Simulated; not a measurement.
# Na4Cd2Si2O8, a composed functional: a self-consistent calculation at fixed positions

Program: an electronic-structure code (development build), plane waves with its own PAW datasets. The cell is a known structure type with other elements put in, at an estimated volume. It was generated, and needn't be a real material.

## Input

Lengths are in Å, energies in eV and positions fractional. Keys for the starting density, mixing and convergence are left out.

```yaml
crystal:
  lattice:
    - [7.19991, 0.0, 0.0]
    - [0.0, 5.579418, 0.0]
    - [-0.009384, 0.0, 5.374282]
  atoms:
    - { symbol: Na, position: [0.746, 0.695, 0.997] }
    - { symbol: Na, position: [0.246, 0.305, 0.497] }
    - { symbol: Na, position: [0.505, 0.177, 0.997] }
    - { symbol: Na, position: [0.005, 0.823, 0.497] }
    - { symbol: Cd, position: [0.003, 0.192, 0.999] }
    - { symbol: Cd, position: [0.503, 0.808, 0.499] }
    - { symbol: Si, position: [0.245, 0.688, 0.0] }
    - { symbol: Si, position: [0.745, 0.312, 0.5] }
    - { symbol: O, position: [0.724, 0.601, 0.435] }
    - { symbol: O, position: [0.224, 0.399, 0.935] }
    - { symbol: O, position: [0.556, 0.154, 0.437] }
    - { symbol: O, position: [0.056, 0.846, 0.937] }
    - { symbol: O, position: [0.935, 0.221, 0.359] }
    - { symbol: O, position: [0.435, 0.779, 0.859] }
    - { symbol: O, position: [0.286, 0.689, 0.302] }
    - { symbol: O, position: [0.786, 0.311, 0.802] }
kpoints:
  mp_grid: { grid: [3, 3, 4], shift: [0.0, 0.5, 0.5] }
magnetization:
  spin_polarized: false
scf:
  occupations: { method: gaussian, width: 0.2166 }
  lower_state_search: "off"
hamiltonian:
  pseudopotentials: { kind: paw }
  xc:
    exchange: { pbe: { weight: 1.0, kappa: 0.639, mu: 0.1725 } }
    correlation: { pbe: { weight: 1.0, beta: 0.0306 } }
basis:
  ecutwfc: 420
```

## Result

- Free energy: -28197.7807 eV per cell, -1762.3613 eV per atom (its zero depends on the PAW datasets)
- Energy extrapolated to zero smearing: -28197.7807 eV per cell
- Valence electrons: 132
- k-points at the start of the run: 12
- Spin: not polarised

Electrons near each atom are the smooth valence density's integral over a sphere (radii in Å: Na 1.40, Cd 1.40, Si 1.40, O 0.95). The spheres may overlap, only waves up to 11 Å⁻¹ are summed, and the values aren't ionic charges.

| Atom | Electrons |
|---|---|
| Na 1 | 8.33 |
| Na 2 | 8.33 |
| Na 3 | 8.36 |
| Na 4 | 8.36 |
| Cd 5 | 19.44 |
| Cd 6 | 19.44 |
| Si 7 | 6.91 |
| Si 8 | 6.91 |
| O 9 | 5.83 |
| O 10 | 5.83 |
| O 11 | 5.83 |
| O 12 | 5.83 |
| O 13 | 5.84 |
| O 14 | 5.84 |
| O 15 | 5.84 |
| O 16 | 5.84 |

Long-wave Fourier components of the smooth valence density, as its integral over the cell times exp(-iG·r), in electrons:

| h k l | d, Å | Re | Im |
|---|---|---|---|
| 0 1 0 | 5.579 | 7.14 | 0.00 |
| 1 1 0 | 4.410 | 0.06 | -21.8 |
| 1 -1 0 | 4.410 | -0.06 | 21.8 |
| 1 0 -1 | 4.310 | 23.7 | -0.60 |
| 1 0 1 | 4.303 | 21.1 | -2.34 |
| 0 1 1 | 3.871 | 0.60 | -19.6 |
| 0 1 -1 | 3.871 | -0.60 | -19.6 |
| 2 0 0 | 3.600 | 23.1 | -0.84 |
| 1 1 -1 | 3.411 | 4.89 | 0.59 |
| 1 -1 -1 | 3.411 | 4.89 | 0.59 |
| 1 1 1 | 3.408 | 8.30 | -0.64 |
| 1 -1 1 | 3.408 | 8.30 | -0.64 |
| 2 1 0 | 3.025 | 36.2 | -1.77 |
| 2 -1 0 | 3.025 | 36.2 | -1.77 |

This state isn't known to be the ground state.
